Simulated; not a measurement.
# MgF, PBE: a self-consistent calculation at fixed positions

Program: an electronic-structure code (development build), plane waves with its own PAW datasets. The cell is a known structure type with other elements put in, at an estimated volume. It was generated, and needn't be a real material.

## Input

Lengths are in Å, energies in eV and positions fractional. Keys for the starting density, mixing and convergence are left out.

```yaml
crystal:
  lattice:
    - [0.0, 2.361125, 2.361125]
    - [2.361125, 0.0, 2.361125]
    - [2.361125, 2.361125, 0.0]
  atoms:
    - { symbol: Mg, position: [0.0, 0.0, 0.0] }
    - { symbol: F, position: [0.5, 0.5, 0.5] }
kpoints:
  mp_grid: { grid: [7, 7, 7], shift: [0.0, 0.0, 0.0] }
magnetization:
  spin_polarized: false
scf:
  occupations: { method: fermi_dirac }
  lower_state_search: "off"
hamiltonian:
  pseudopotentials: { kind: paw }
  xc: pbe
basis:
  ecutwfc: 420
```

## Result

- Free energy: -2732.9873 eV per cell, -1366.4937 eV per atom (its zero depends on the PAW datasets)
- Energy extrapolated to zero smearing: -2732.9824 eV per cell
- Valence electrons: 17
- k-points at the start of the run: 20
- Spin: not polarised

Electrons near each atom are the smooth valence density's integral over a sphere (radii in Å: Mg 1.40, F 0.96). The spheres may overlap, only waves up to 11 Å⁻¹ are summed, and the values aren't ionic charges.

| Atom | Electrons |
|---|---|
| Mg 1 | 8.90 |
| F 2 | 6.69 |

Long-wave Fourier components of the smooth valence density, as its integral over the cell times exp(-iG·r), in electrons:

| h k l | d, Å | Re | Im |
|---|---|---|---|
| 0 0 1 | 2.726 | 1.61 | 0.00 |
| 0 1 0 | 2.726 | 1.61 | 0.00 |
| 1 0 0 | 2.726 | 1.61 | 0.00 |
| 1 1 1 | 2.726 | 1.61 | 0.00 |
| 0 1 1 | 2.361 | 11.0 | 0.00 |
| 1 0 1 | 2.361 | 11.0 | 0.00 |
| 1 1 0 | 2.361 | 11.0 | 0.00 |
| 0 1 -1 | 1.670 | 8.21 | 0.00 |
| 1 0 -1 | 1.670 | 8.21 | 0.00 |
| 1 1 2 | 1.670 | 8.21 | 0.00 |
| 1 2 1 | 1.670 | 8.21 | 0.00 |
| 1 -1 0 | 1.670 | 8.21 | 0.00 |
| 2 1 1 | 1.670 | 8.21 | 0.00 |
| 0 1 2 | 1.424 | 1.95 | 0.00 |

This state isn't known to be the ground state.
